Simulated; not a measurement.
# Fe4C4O12, PBE +U: a self-consistent calculation at fixed positions

Program: an electronic-structure code (development build), plane waves with its own PAW datasets. The cell matches entry 9016410 of the Crystallography Open Database, at 1.005 times its volume per atom.

## Input

Lengths are in Å, energies in eV and positions fractional. Keys for the starting density, mixing and convergence are left out.

```yaml
crystal:
  lattice:
    - [0.0, 2.60232807, 8.84778321]
    - [-2.25367893, -1.30116403, 8.84778321]
    - [2.25367893, -1.30116403, 8.84778321]
  atoms:
    - { symbol: Fe, position: [0.0, 0.0, 0.0] }
    - { symbol: Fe, position: [0.5, 0.5, 0.5] }
    - { symbol: Fe, position: [0.25, 0.25, 0.25] }
    - { symbol: Fe, position: [0.75, 0.75, 0.75] }
    - { symbol: C, position: [0.125, 0.125, 0.125] }
    - { symbol: C, position: [0.625, 0.625, 0.625] }
    - { symbol: C, position: [0.375, 0.375, 0.375] }
    - { symbol: C, position: [0.875, 0.875, 0.875] }
    - { symbol: O, position: [0.125, 0.845, 0.405] }
    - { symbol: O, position: [0.625, 0.345, 0.905] }
    - { symbol: O, position: [0.405, 0.125, 0.845] }
    - { symbol: O, position: [0.905, 0.625, 0.345] }
    - { symbol: O, position: [0.345, 0.905, 0.625] }
    - { symbol: O, position: [0.845, 0.405, 0.125] }
    - { symbol: O, position: [0.375, 0.655, 0.095] }
    - { symbol: O, position: [0.875, 0.155, 0.595] }
    - { symbol: O, position: [0.095, 0.375, 0.655] }
    - { symbol: O, position: [0.595, 0.875, 0.155] }
    - { symbol: O, position: [0.155, 0.595, 0.875] }
    - { symbol: O, position: [0.655, 0.095, 0.375] }
kpoints:
  mp_grid: { grid: [5, 5, 5], shift: [0.5, 0.5, 0.5] }
magnetization:
  spin_polarized: true
scf:
  occupations: { method: fermi_dirac }
hamiltonian:
  pseudopotentials: { kind: paw }
  xc: pbe
  hubbard:
    projectors: all-electron-ortho-atomic
    sites: [{ species: Fe, l: d, u: 5.64, j: 0.79 }]
basis:
  ecutwfc: 420
```

## Result

- Free energy: -25720.1931 eV per cell, -1286.0097 eV per atom (its zero depends on the PAW datasets)
- Energy extrapolated to zero smearing: -25720.1931 eV per cell
- Valence electrons: 152
- k-points at the start of the run: 63 (the crystal's symmetry wasn't imposed)
- Spin: collinear
- Total spin moment of the cell: about 0.0 μB

Electrons near each atom are the smooth valence density's integral over a sphere (radii in Å: Fe 1.40, C 1.06, O 0.95). The spheres may overlap, only waves up to 11 Å⁻¹ are summed, and the values aren't ionic charges. The spin moments are the program's own, from other spheres that don't overlap.

| Atom | Electrons | Spin moment, μB |
|---|---|---|
| Fe 1 | 16.34 | -0.01 |
| Fe 2 | 16.34 | -0.01 |
| Fe 3 | 16.34 | 0.01 |
| Fe 4 | 16.34 | 0.01 |
| C 5 | 6.29 | 0.00 |
| C 6 | 6.29 | 0.00 |
| C 7 | 6.29 | 0.00 |
| C 8 | 6.29 | 0.00 |
| O 9 | 6.10 | 0.00 |
| O 10 | 6.10 | 0.00 |
| O 11 | 6.10 | -0.01 |
| O 12 | 6.10 | -0.01 |
| O 13 | 6.10 | 0.01 |
| O 14 | 6.10 | 0.01 |
| O 15 | 6.10 | 0.00 |
| O 16 | 6.10 | 0.00 |
| O 17 | 6.10 | -0.01 |
| O 18 | 6.10 | -0.01 |
| O 19 | 6.10 | 0.01 |
| O 20 | 6.10 | 0.01 |

Long-wave Fourier components of the smooth valence density, as its integral over the cell times exp(-iG·r), in electrons:

| h k l | d, Å | Re | Im |
|---|---|---|---|
| 1 1 0 | 3.745 | -0.03 | 0.00 |
| 1 0 1 | 3.745 | 0.03 | 0.00 |
| 2 1 1 | 3.365 | 27.2 | 0.00 |
| 1 2 1 | 3.365 | 27.3 | 0.00 |
| 1 1 2 | 3.365 | 27.3 | 0.00 |
| 2 3 3 | 2.528 | 57.4 | 0.00 |
| 3 3 2 | 2.528 | 57.3 | 0.00 |
| 3 2 3 | 2.528 | 57.3 | 0.00 |
| 1 0 -1 | 2.254 | 24.5 | 0.00 |
| 1 -1 0 | 2.254 | 24.5 | 0.00 |
| 0 1 -1 | 2.254 | 24.7 | 0.00 |
| 4 4 4 | 2.212 | -9.87 | 0.00 |
| 3 1 2 | 2.008 | 28.7 | 0.00 |
| 3 2 1 | 2.008 | -28.7 | 0.00 |

This state isn't known to be the ground state.
